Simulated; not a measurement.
# O3BaZr, CAM-B3LYP: a self-consistent calculation at fixed positions

Program: an electronic-structure code (development build), plane waves with its own PAW datasets. The cell is strained, with displaced atoms. It was generated, and needn't be a real material.

## Input

Lengths are in Å, energies in eV and positions fractional. Keys for the starting density, mixing and convergence are left out.

```yaml
crystal:
  lattice:
    - [4.013412, -0.035477, -0.00246]
    - [-0.035477, 4.017076, -0.066462]
    - [-0.00246, -0.066462, 4.138212]
  atoms:
    - { symbol: O, position: [0.996248, 0.498237, 0.49655] }
    - { symbol: O, position: [0.489774, 0.997001, 0.499709] }
    - { symbol: O, position: [0.488454, 0.499801, 0.991964] }
    - { symbol: Ba, position: [0.994434, 0.009025, 0.017366] }
    - { symbol: Zr, position: [0.503298, 0.479029, 0.526219] }
kpoints:
  mp_grid: { grid: [3, 3, 3], shift: [0, 0, 0] }
magnetization:
  spin_polarized: false
scf:
  occupations: { method: fermi_dirac }
hamiltonian:
  pseudopotentials: { kind: paw }
  xc: cam_b3lyp
basis:
  ecutwfc: 420
```

## Result

The hybrid ran on the mesh above. Its free energy and density were then corrected to a 5×5×4 mesh, by adding the change that a BLYP run showed between the two meshes.

- Free energy: -11889.7026 eV per cell, -2377.9405 eV per atom (its zero depends on the PAW datasets)
- Valence electrons: 40
- k-points at the start of the run: 14
- Spin: not polarised

Electrons near each atom are the smooth valence density's integral over a sphere (radii in Å: O 0.95, Ba 1.40, Zr 1.40). The spheres may overlap, only waves up to 11 Å⁻¹ are summed, and the values aren't ionic charges.

| Atom | Electrons |
|---|---|
| O 1 | 5.87 |
| O 2 | 5.88 |
| O 3 | 5.85 |
| Ba 4 | 7.41 |
| Zr 5 | 10.91 |

Long-wave Fourier components of the smooth valence density, as its integral over the cell times exp(-iG·r), in electrons:

| h k l | d, Å | Re | Im |
|---|---|---|---|
| 0 0 1 | 4.136 | -7.64 | 0.84 |
| 0 1 0 | 4.015 | -7.61 | -1.27 |
| 1 0 0 | 4.013 | -7.63 | -0.25 |
| 0 1 -1 | 2.929 | 4.19 | 1.96 |
| 1 0 -1 | 2.883 | 4.19 | 1.45 |
| 1 0 1 | 2.878 | 4.20 | -1.74 |
| 1 -1 0 | 2.864 | 4.14 | -0.51 |
| 0 1 1 | 2.835 | 4.10 | -0.87 |
| 1 1 0 | 2.813 | 4.03 | 0.35 |
| 1 -1 1 | 2.379 | 9.30 | 2.12 |
| 1 1 -1 | 2.353 | 9.12 | -0.57 |
| 1 -1 -1 | 2.331 | 8.82 | 0.52 |
| 1 1 1 | 2.301 | 8.64 | 0.98 |
| 0 0 2 | 2.068 | 14.1 | -0.83 |

This state isn't known to be the ground state.
